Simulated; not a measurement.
# F6ClB, a composed functional: a self-consistent calculation at fixed positions

Program: an electronic-structure code (development build), plane waves with its own PAW datasets. The cell is disordered. It was generated, and needn't be a real material.

## Input

Lengths are in Å, energies in eV and positions fractional. Keys for the starting density, mixing and convergence are left out.

```yaml
crystal:
  lattice:
    - [4.553529, -0.148489, 0.468906]
    - [-0.707318, 5.17664, -0.777596]
    - [0.173948, 0.60177, 4.636014]
  atoms:
    - { symbol: F, position: [0.563621, 0.564916, 0.147123] }
    - { symbol: F, position: [0.308558, 0.252576, 0.44546] }
    - { symbol: F, position: [0.3479, 0.746417, 0.538829] }
    - { symbol: F, position: [0.86615, 0.672388, 0.734621] }
    - { symbol: F, position: [0.958589, 0.459951, 0.321105] }
    - { symbol: F, position: [0.199051, 0.437077, 0.873609] }
    - { symbol: Cl, position: [0.715261, 0.131628, 0.739957] }
    - { symbol: B, position: [0.983143, 0.92722, 0.184339] }
kpoints:
  mp_grid: { grid: [4, 4, 4], shift: [0.5, 0.5, 0.0] }
magnetization:
  spin_polarized: false
scf:
  occupations: { method: fermi_dirac, width: 0.0387 }
  lower_state_search: "off"
hamiltonian:
  pseudopotentials: { kind: paw }
  xc: { exchange: rpbe, correlation: lyp }
basis:
  ecutwfc: 420
```

## Result

- Free energy: -6086.9243 eV per cell, -760.8655 eV per atom (its zero depends on the PAW datasets)
- Energy extrapolated to zero smearing: -6086.8873 eV per cell
- Valence electrons: 52
- k-points at the start of the run: 32
- Spin: not polarised

Electrons near each atom are the smooth valence density's integral over a sphere (radii in Å: F 0.96, Cl 1.28, B 1.15). The spheres may overlap, only waves up to 11 Å⁻¹ are summed, and the values aren't ionic charges.

| Atom | Electrons |
|---|---|
| F 1 | 6.36 |
| F 2 | 6.39 |
| F 3 | 6.38 |
| F 4 | 6.39 |
| F 5 | 6.38 |
| F 6 | 6.35 |
| Cl 7 | 5.71 |
| B 8 | 1.65 |

Long-wave Fourier components of the smooth valence density, as the integral over the cell of the density times exp(-iG·r), in electrons:

| h k l | d, Å | Re | Im |
|---|---|---|---|
| 0 1 0 | 5.196 | -15.9 | 1.03 |
| 0 0 1 | 4.636 | -6.77 | 2.87 |
| 1 0 0 | 4.466 | 1.14 | -3.16 |
| 1 -1 0 | 3.732 | 0.93 | 3.46 |
| 0 1 -1 | 3.460 | -0.83 | -4.21 |
| 0 1 1 | 3.458 | -6.63 | 4.58 |
| 1 0 1 | 3.452 | -0.63 | 8.09 |
| 1 1 0 | 3.123 | -7.45 | 1.23 |
| 1 -1 1 | 3.078 | 3.43 | -1.13 |
| 1 0 -1 | 3.023 | 2.12 | 3.25 |
| 1 -1 -1 | 2.761 | 7.22 | 5.77 |
| 1 1 1 | 2.708 | -7.07 | 0.03 |
| 0 2 0 | 2.598 | -1.29 | -3.99 |
| 1 1 -1 | 2.486 | 11.4 | 4.75 |

This state isn't known to be the ground state.
